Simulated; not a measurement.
# Zn5V4, r2SCAN0: a self-consistent calculation at fixed positions

Program: an electronic-structure code (development build), plane waves with its own PAW datasets. The cell is strained, with displaced atoms. It was generated, and needn't be a real material.

## Input

Lengths are in Å, energies in eV and positions fractional. Keys for the starting density, mixing and convergence are left out.

```yaml
crystal:
  lattice:
    - [0.004583, -0.084679, 3.254685]
    - [4.647157, -4.669621, 1.750686]
    - [4.633527, 4.660573, -1.738021]
  atoms:
    - { symbol: Zn, position: [0.34461, 0.993263, 0.655547] }
    - { symbol: Zn, position: [0.328529, 0.351213, 0.993506] }
    - { symbol: Zn, position: [0.665461, 0.000814, 0.335121] }
    - { symbol: Zn, position: [0.672474, 0.652979, 0.989765] }
    - { symbol: V, position: [0.015823, 0.351472, 0.347585] }
    - { symbol: V, position: [0.364286, 0.646587, 0.350499] }
    - { symbol: V, position: [0.00121, 0.643567, 0.654504] }
    - { symbol: V, position: [0.648199, 0.350003, 0.644079] }
    - { symbol: Zn, position: [0.018781, 0.990163, 0.005958] }
kpoints:
  mp_grid: { grid: [4, 2, 2], shift: [0, 0, 0] }
magnetization:
  spin_polarized: false
scf:
  occupations: { method: methfessel_paxton, width: 0.1314 }
hamiltonian:
  pseudopotentials: { kind: paw }
  xc: r2scan0
basis:
  ecutwfc: 500
```

## Result

The hybrid ran on the mesh above. Its free energy and density were then corrected to a 6×3×3 mesh, by adding the change that an r2SCAN run showed between the two meshes.

- Free energy: -28279.6409 eV per cell, -3142.1823 eV per atom (its zero depends on the PAW datasets)
- Valence electrons: 112
- k-points at the start of the run: 12
- Spin: not polarised

Electrons near each atom are the smooth valence density's integral over a sphere (radii in Å: Zn 1.40, V 1.40). The spheres may overlap, only waves up to 11 Å⁻¹ are summed, and the values aren't ionic charges.

| Atom | Electrons |
|---|---|
| Zn 1 | 11.27 |
| Zn 2 | 11.31 |
| Zn 3 | 11.31 |
| Zn 4 | 11.37 |
| V 5 | 12.22 |
| V 6 | 12.18 |
| V 7 | 12.23 |
| V 8 | 12.22 |
| Zn 9 | 11.14 |

Long-wave Fourier components of the smooth valence density, as the integral over the cell of the density times exp(-iG·r), in electrons:

| h k l | d, Å | Re | Im |
|---|---|---|---|
| 0 1 0 | 6.553 | -8.09 | 0.89 |
| 0 0 1 | 6.541 | -6.31 | 0.25 |
| 0 1 1 | 4.640 | 1.56 | -0.24 |
| 0 1 -1 | 4.618 | 3.29 | 2.40 |
| 0 2 0 | 3.276 | 11.4 | 1.66 |
| 0 0 2 | 3.270 | 8.20 | 0.68 |
| 1 1 -1 | 3.118 | 0.22 | 0.61 |
| 1 1 0 | 3.071 | -1.92 | -0.31 |
| 1 0 -1 | 3.066 | 1.09 | -0.33 |
| 1 0 0 | 3.019 | -2.62 | -1.16 |
| 0 2 1 | 2.935 | -0.80 | -0.06 |
| 0 1 2 | 2.932 | -2.94 | -1.98 |
| 0 2 -1 | 2.924 | -0.87 | 1.38 |
| 0 1 -2 | 2.921 | -2.15 | 1.95 |

This state isn't known to be the ground state.
